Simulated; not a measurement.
# TeNi3O6, r2SCAN +U: a self-consistent calculation at fixed positions

Program: an electronic-structure code (development build), plane waves with its own PAW datasets. The cell is a slab in vacuum. It was generated, and needn't be a real material.

## Input

Lengths are in Å, energies in eV and positions fractional. Keys for the starting density, mixing and convergence are left out.

```yaml
crystal:
  lattice:
    - [5.162704, 0.0, 0.0]
    - [0.034001, -5.354586, 0.0]
    - [0.0, 0.0, 12.9358]
  atoms:
    - { symbol: Te, position: [0.829864, 0.263487, 0.090881] }
    - { symbol: Ni, position: [0.86354, 0.81618, 0.181868] }
    - { symbol: Ni, position: [0.342067, 0.773716, 0.088444] }
    - { symbol: Ni, position: [0.360818, 0.319575, 0.204253] }
    - { symbol: O, position: [0.023584, 0.938832, 0.032771] }
    - { symbol: O, position: [0.032812, 0.174119, 0.221808] }
    - { symbol: O, position: [0.528292, 0.052047, 0.134376] }
    - { symbol: O, position: [0.668525, 0.483011, 0.144356] }
    - { symbol: O, position: [0.216074, 0.678425, 0.241692] }
    - { symbol: O, position: [0.180695, 0.405926, 0.049487] }
kpoints:
  mp_grid: { grid: [4, 4, 1], shift: [0.5, 0.5, 0.0] }
magnetization:
  spin_polarized: false
scf:
  occupations: { method: cold, width: 0.0359 }
  lower_state_search: "off"
hamiltonian:
  pseudopotentials: { kind: paw }
  xc: r2scan
  hubbard:
    projectors: all-electron-ortho-atomic
    sites: [{ species: Ni, l: d, u_eff: 5.42 }]
basis:
  ecutwfc: 500
```

## Result

- Free energy: -27920.7215 eV per cell, -2792.0721 eV per atom (its zero depends on the PAW datasets)
- Energy extrapolated to zero smearing: -27920.7215 eV per cell
- Valence electrons: 106
- k-points at the start of the run: 8
- Spin: not polarised

Electrons near each atom are the smooth valence density's integral over a sphere (radii in Å: Te 1.40, Ni 1.38, O 0.95). The spheres may overlap, only waves up to 11 Å⁻¹ are summed, and the values aren't ionic charges.

| Atom | Electrons |
|---|---|
| Te 1 | 15.49 |
| Ni 2 | 17.29 |
| Ni 3 | 17.51 |
| Ni 4 | 17.91 |
| O 5 | 5.54 |
| O 6 | 5.66 |
| O 7 | 5.77 |
| O 8 | 6.11 |
| O 9 | 5.46 |
| O 10 | 5.56 |

Eigenvalues of the Hubbard occupation matrices (for one spin):

- Ni 2 3d: 0.29 0.98 0.99 0.99 1.00
- Ni 3 3d: 0.31 0.93 0.99 0.99 1.00
- Ni 4 3d: 0.29 0.95 0.99 0.99 0.99

Long-wave Fourier components of the smooth valence density, as its integral over the cell times exp(-iG·r), in electrons:

| h k l | d, Å | Re | Im |
|---|---|---|---|
| 0 0 1 | 12.936 | 60.5 | -74.4 |
| 0 0 2 | 6.468 | -15.0 | -68.1 |
| 0 1 0 | 5.355 | 1.50 | 0.05 |
| 1 0 0 | 5.163 | 4.10 | -9.33 |
| 0 1 1 | 4.947 | 1.88 | 2.41 |
| 0 1 -1 | 4.947 | 4.08 | 1.27 |
| 1 0 1 | 4.795 | -3.15 | -3.71 |
| 1 0 -1 | 4.795 | 8.12 | -2.65 |
| 0 0 3 | 4.312 | -34.6 | -15.1 |
| 0 1 2 | 4.125 | 5.49 | 1.61 |
| 0 1 -2 | 4.125 | 1.65 | 5.93 |
| 1 0 2 | 4.035 | 3.44 | 3.65 |
| 1 0 -2 | 4.035 | 0.85 | -1.56 |
| 1 1 0 | 3.728 | 11.7 | 11.3 |

This state isn't known to be the ground state.
